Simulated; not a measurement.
# Ir5Eu, PBE: a self-consistent calculation at fixed positions

Program: an electronic-structure code (development build), plane waves with its own PAW datasets. The cell is a known structure type with other elements put in, then strained and with its atoms displaced. It was generated, and needn't be a real material.

## Input

Lengths are in Å, energies in eV and positions fractional. Keys for the starting density, mixing and convergence are left out.

```yaml
crystal:
  lattice:
    - [5.369851, -0.01957, -0.007711]
    - [-2.701873, 4.597274, 0.038884]
    - [-0.006274, 0.032911, 4.245088]
  atoms:
    - { symbol: Ir, position: [0.479581, 0.014811, 0.506946] }
    - { symbol: Ir, position: [0.487557, 0.500602, 0.493251] }
    - { symbol: Ir, position: [0.005326, 0.510896, 0.474827] }
    - { symbol: Ir, position: [0.376412, 0.692013, 0.030988] }
    - { symbol: Ir, position: [0.689693, 0.342771, 0.020212] }
    - { symbol: Eu, position: [0.980571, 0.004891, 0.011421] }
kpoints:
  mp_grid: { grid: [4, 4, 4], shift: [0.0, 0.5, 0.5] }
magnetization:
  spin_polarized: false
scf:
  occupations: { method: cold, width: 0.0986 }
  lower_state_search: "off"
hamiltonian:
  pseudopotentials: { kind: paw }
  xc: pbe
basis:
  ecutwfc: 420
```

## Result

- Free energy: -68436.6968 eV per cell, -11406.1161 eV per atom (its zero depends on the PAW datasets)
- Energy extrapolated to zero smearing: -68436.6949 eV per cell
- Valence electrons: 102
- k-points at the start of the run: 32
- Spin: not polarised

Electrons near each atom are the smooth valence density's integral over a sphere (radii in Å: Ir 1.40, Eu 1.40). The spheres may overlap, only waves up to 11 Å⁻¹ are summed, and the values aren't ionic charges.

| Atom | Electrons |
|---|---|
| Ir 1 | 16.24 |
| Ir 2 | 16.24 |
| Ir 3 | 16.23 |
| Ir 4 | 16.26 |
| Ir 5 | 16.21 |
| Eu 6 | 14.79 |

Long-wave Fourier components of the smooth valence density, as its integral over the cell times exp(-iG·r), in electrons:

| h k l | d, Å | Re | Im |
|---|---|---|---|
| 1 -1 0 | 4.649 | -13.4 | 0.95 |
| 1 0 0 | 4.620 | -14.9 | 1.44 |
| 0 1 0 | 4.587 | -12.6 | 0.66 |
| 0 0 1 | 4.245 | -0.60 | -7.03 |
| 1 -1 -1 | 3.151 | 8.93 | 2.60 |
| 0 1 1 | 3.140 | 11.8 | 4.10 |
| 1 0 1 | 3.134 | 9.02 | 5.72 |
| 1 -1 1 | 3.119 | 10.8 | 5.78 |
| 1 0 -1 | 3.117 | 9.21 | 6.53 |
| 0 1 -1 | 3.092 | 9.82 | -2.38 |
| 2 -1 0 | 2.685 | 15.5 | -1.40 |
| 1 -2 0 | 2.666 | 17.3 | -0.85 |
| 1 1 0 | 2.649 | 15.9 | -3.36 |
| 2 -2 0 | 2.325 | 20.3 | 8.45 |

This state isn't known to be the ground state.
